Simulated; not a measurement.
# F6CaTl, r2SCAN: a self-consistent calculation at fixed positions

Program: an electronic-structure code (development build), plane waves with its own PAW datasets. The cell is a known structure type with other elements put in, then strained and with its atoms displaced. It was generated, and needn't be a real material.

## Input

Lengths are in Å, energies in eV and positions fractional. Keys for the starting density, mixing and convergence are left out.

```yaml
crystal:
  lattice:
    - [-0.000711, 4.34364, 4.27416]
    - [4.27451, 0.021345, 4.252104]
    - [4.26552, 4.312594, 0.030335]
  atoms:
    - { symbol: F, position: [0.767658, 0.278393, 0.244993] }
    - { symbol: F, position: [0.26625, 0.724114, 0.243286] }
    - { symbol: F, position: [0.240124, 0.752841, 0.772561] }
    - { symbol: F, position: [0.767419, 0.245297, 0.727898] }
    - { symbol: F, position: [0.249816, 0.23674, 0.752243] }
    - { symbol: F, position: [0.733644, 0.787741, 0.208759] }
    - { symbol: Ca, position: [0.502322, 0.501684, 0.47036] }
    - { symbol: Tl, position: [0.00408, 0.986056, 0.001254] }
kpoints:
  mp_grid: { grid: [4, 4, 4], shift: [0.0, 0.5, 0.0] }
magnetization:
  spin_polarized: false
scf:
  occupations: { method: fermi_dirac }
  lower_state_search: "off"
hamiltonian:
  pseudopotentials: { kind: paw }
  xc: r2scan
basis:
  ecutwfc: 500
```

## Result

- Free energy: -18139.7574 eV per cell, -2267.4697 eV per atom (its zero depends on the PAW datasets)
- Energy extrapolated to zero smearing: -18139.6380 eV per cell
- Valence electrons: 65
- k-points at the start of the run: 32
- Spin: not polarised

Electrons near each atom are the smooth valence density's integral over a sphere (radii in Å: F 0.96, Ca 1.40, Tl 1.40). The spheres may overlap, only waves up to 11 Å⁻¹ are summed, and the values aren't ionic charges.

| Atom | Electrons |
|---|---|
| F 1 | 6.70 |
| F 2 | 6.72 |
| F 3 | 6.71 |
| F 4 | 6.64 |
| F 5 | 6.68 |
| F 6 | 6.71 |
| Ca 7 | 8.97 |
| Tl 8 | 11.36 |

Long-wave Fourier components of the smooth valence density, as its integral over the cell times exp(-iG·r), in electrons:

| h k l | d, Å | Re | Im |
|---|---|---|---|
| 1 0 0 | 4.961 | 2.58 | -0.22 |
| 1 1 1 | 4.960 | 1.05 | -0.56 |
| 0 1 0 | 4.927 | 2.19 | 0.77 |
| 0 0 1 | 4.913 | 4.46 | -1.39 |
| 1 0 1 | 4.317 | 28.0 | 2.26 |
| 0 1 1 | 4.270 | 28.3 | 6.79 |
| 1 1 0 | 4.248 | 28.2 | -0.96 |
| 2 1 1 | 3.047 | 1.25 | -2.53 |
| 1 -1 0 | 3.039 | 1.38 | 2.00 |
| 1 1 2 | 3.033 | 1.19 | 5.31 |
| 1 2 1 | 3.014 | 1.80 | 6.51 |
| 0 1 -1 | 3.010 | 1.94 | 1.10 |
| 1 0 -1 | 3.009 | 1.38 | -2.95 |
| 2 0 1 | 2.607 | -0.08 | -1.72 |

This state isn't known to be the ground state.
